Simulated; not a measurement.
# F6TiRb2K, PBE +U: a self-consistent calculation at fixed positions

Program: an electronic-structure code (development build), plane waves with its own PAW datasets. The cell is strained, with displaced atoms. It was generated, and needn't be a real material.

## Input

Lengths are in Å, energies in eV and positions fractional. Keys for the starting density, mixing and convergence are left out.

```yaml
crystal:
  lattice:
    - [-0.008737, 4.471009, 4.468614]
    - [4.462652, -8.8e-05, 4.459966]
    - [4.470499, 4.470208, -0.007935]
  atoms:
    - { symbol: F, position: [0.811511, 0.23283, 0.190217] }
    - { symbol: F, position: [0.220353, 0.782242, 0.207035] }
    - { symbol: F, position: [0.202494, 0.815551, 0.781313] }
    - { symbol: F, position: [0.810372, 0.226143, 0.752515] }
    - { symbol: F, position: [0.208764, 0.217059, 0.803254] }
    - { symbol: F, position: [0.783545, 0.748561, 0.242406] }
    - { symbol: Ti, position: [0.991432, 0.986609, 0.044054] }
    - { symbol: Rb, position: [0.219252, 0.289913, 0.242954] }
    - { symbol: Rb, position: [0.765256, 0.70794, 0.750979] }
    - { symbol: K, position: [0.480794, 0.52418, 0.516831] }
kpoints:
  mp_grid: { grid: [4, 4, 4], shift: [0.5, 0.0, 0.5] }
magnetization:
  spin_polarized: true
scf:
  occupations: { method: fermi_dirac }
hamiltonian:
  pseudopotentials: { kind: paw }
  xc: pbe
  hubbard:
    projectors: all-electron-ortho-atomic
    sites: [{ species: Ti, l: d, u_eff: 1.67 }]
basis:
  ecutwfc: 420
```

## Result

- Free energy: -15434.0182 eV per cell, -1543.4018 eV per atom (its zero depends on the PAW datasets)
- Energy extrapolated to zero smearing: -15434.0178 eV per cell
- Valence electrons: 81
- k-points at the start of the run: 32
- Spin: collinear
- Total spin moment of the cell: about 1.0 μB

Electrons near each atom are the smooth valence density's integral over a sphere (radii in Å: F 0.96, Ti 1.40, Rb 1.40, K 1.40). The spheres may overlap, only waves up to 11 Å⁻¹ are summed, and the values aren't ionic charges. The spin moments are the program's own, from other spheres that don't overlap.

| Atom | Electrons | Spin moment, μB |
|---|---|---|
| F 1 | 6.78 | -0.01 |
| F 2 | 6.80 | 0.02 |
| F 3 | 6.73 | 0.00 |
| F 4 | 6.70 | 0.01 |
| F 5 | 6.72 | 0.01 |
| F 6 | 6.73 | 0.01 |
| Ti 7 | 12.29 | 0.62 |
| Rb 8 | 7.45 | 0.00 |
| Rb 9 | 7.45 | 0.00 |
| K 10 | 7.93 | 0.00 |

Eigenvalues of the Hubbard occupation matrices (spin up; spin down):

- Ti 7 3d: 0.11 0.13 0.18 0.21 0.98; 0.09 0.10 0.12 0.18 0.20

Long-wave Fourier components of the smooth valence density, as the integral over the cell of the density times exp(-iG·r), in electrons:

| h k l | d, Å | Re | Im |
|---|---|---|---|
| 1 0 0 | 5.168 | 15.6 | -0.72 |
| 0 0 1 | 5.167 | 10.6 | -1.46 |
| 0 1 0 | 5.155 | 6.16 | 1.35 |
| 1 1 1 | 5.155 | 11.4 | -0.45 |
| 0 1 1 | 4.471 | 18.3 | -2.18 |
| 1 0 1 | 4.471 | 17.4 | -4.01 |
| 1 1 0 | 4.468 | 16.7 | -5.30 |
| 1 0 -1 | 3.166 | 12.8 | 0.87 |
| 1 -1 0 | 3.162 | 12.6 | 0.31 |
| 1 1 2 | 3.161 | 11.6 | -6.43 |
| 2 1 1 | 3.161 | 12.4 | -0.54 |
| 0 1 -1 | 3.160 | 10.6 | -1.52 |
| 1 2 1 | 3.155 | 11.4 | 0.05 |
| 1 -1 -1 | 2.699 | -1.92 | -0.63 |

This state isn't known to be the ground state.
